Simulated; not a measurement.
# Ru5Sr2Si4, a composed functional: a self-consistent calculation at fixed positions

Program: an electronic-structure code (development build), plane waves with its own PAW datasets. The cell is a known structure type with other elements put in, then strained and with its atoms displaced. It was generated, and needn't be a real material.

## Input

Lengths are in Å, energies in eV and positions fractional. Keys for the starting density, mixing and convergence are left out.

```yaml
crystal:
  lattice:
    - [-5.965653, -0.202325, -0.125892]
    - [3.114982, -0.01212, 6.493309]
    - [3.165638, 5.394057, -0.03456]
  atoms:
    - { symbol: Ru, position: [0.252228, 0.498866, 0.497353] }
    - { symbol: Ru, position: [0.733326, 0.495763, 0.494756] }
    - { symbol: Ru, position: [0.996528, 0.999954, 0.494421] }
    - { symbol: Ru, position: [0.503766, 0.995835, 0.495405] }
    - { symbol: Ru, position: [0.500658, 0.023016, 0.999598] }
    - { symbol: Sr, position: [0.139807, 0.299548, 0.992621] }
    - { symbol: Sr, position: [0.843795, 0.706051, 0.992851] }
    - { symbol: Si, position: [0.466045, 0.254868, 0.682019] }
    - { symbol: Si, position: [0.796404, 0.25641, 0.328557] }
    - { symbol: Si, position: [0.528128, 0.739844, 0.317523] }
    - { symbol: Si, position: [0.211916, 0.739782, 0.683218] }
kpoints:
  mp_grid: { grid: [4, 3, 4], shift: [0.0, 0.0, 0.5] }
magnetization:
  spin_polarized: false
scf:
  occupations: { method: gaussian, width: 0.0363 }
  lower_state_search: "off"
hamiltonian:
  pseudopotentials: { kind: paw }
  xc: { exchange: { rpw86: 0.52, b88: 0.48 }, correlation: pbe }
basis:
  ecutwfc: 420
```

## Result

- Free energy: -39262.7476 eV per cell, -3569.3407 eV per atom (its zero depends on the PAW datasets)
- Energy extrapolated to zero smearing: -39262.7434 eV per cell
- Valence electrons: 116
- k-points at the start of the run: 24
- Spin: not polarised

Electrons near each atom are the smooth valence density's integral over a sphere (radii in Å: Ru 1.40, Sr 1.40, Si 1.40). The spheres may overlap, only waves up to 11 Å⁻¹ are summed, and the values aren't ionic charges.

| Atom | Electrons |
|---|---|
| Ru 1 | 15.49 |
| Ru 2 | 15.45 |
| Ru 3 | 15.36 |
| Ru 4 | 15.19 |
| Ru 5 | 15.40 |
| Sr 6 | 8.07 |
| Sr 7 | 8.06 |
| Si 8 | 4.06 |
| Si 9 | 4.18 |
| Si 10 | 3.96 |
| Si 11 | 3.81 |

Long-wave Fourier components of the smooth valence density, as its integral over the cell times exp(-iG·r), in electrons:

| h k l | d, Å | Re | Im |
|---|---|---|---|
| 0 1 0 | 6.423 | 8.84 | -2.11 |
| 0 0 1 | 5.281 | -30.2 | -0.74 |
| 1 -1 -1 | 4.971 | -9.46 | -2.51 |
| 1 0 -1 | 4.901 | -7.06 | -0.37 |
| 1 -1 0 | 4.780 | -6.86 | -0.10 |
| 1 0 0 | 4.604 | -9.50 | 0.90 |
| 0 1 -1 | 4.158 | 8.63 | -1.19 |
| 0 1 1 | 4.005 | 8.64 | -1.77 |
| 1 -2 -1 | 3.375 | -17.1 | -4.45 |
| 1 -2 0 | 3.355 | -18.5 | -2.88 |
| 1 1 -1 | 3.310 | -19.1 | 1.63 |
| 0 2 0 | 3.211 | 37.3 | -1.57 |
| 1 1 0 | 3.177 | -15.9 | 1.47 |
| 1 0 -2 | 3.046 | -2.08 | 0.32 |

This state isn't known to be the ground state.
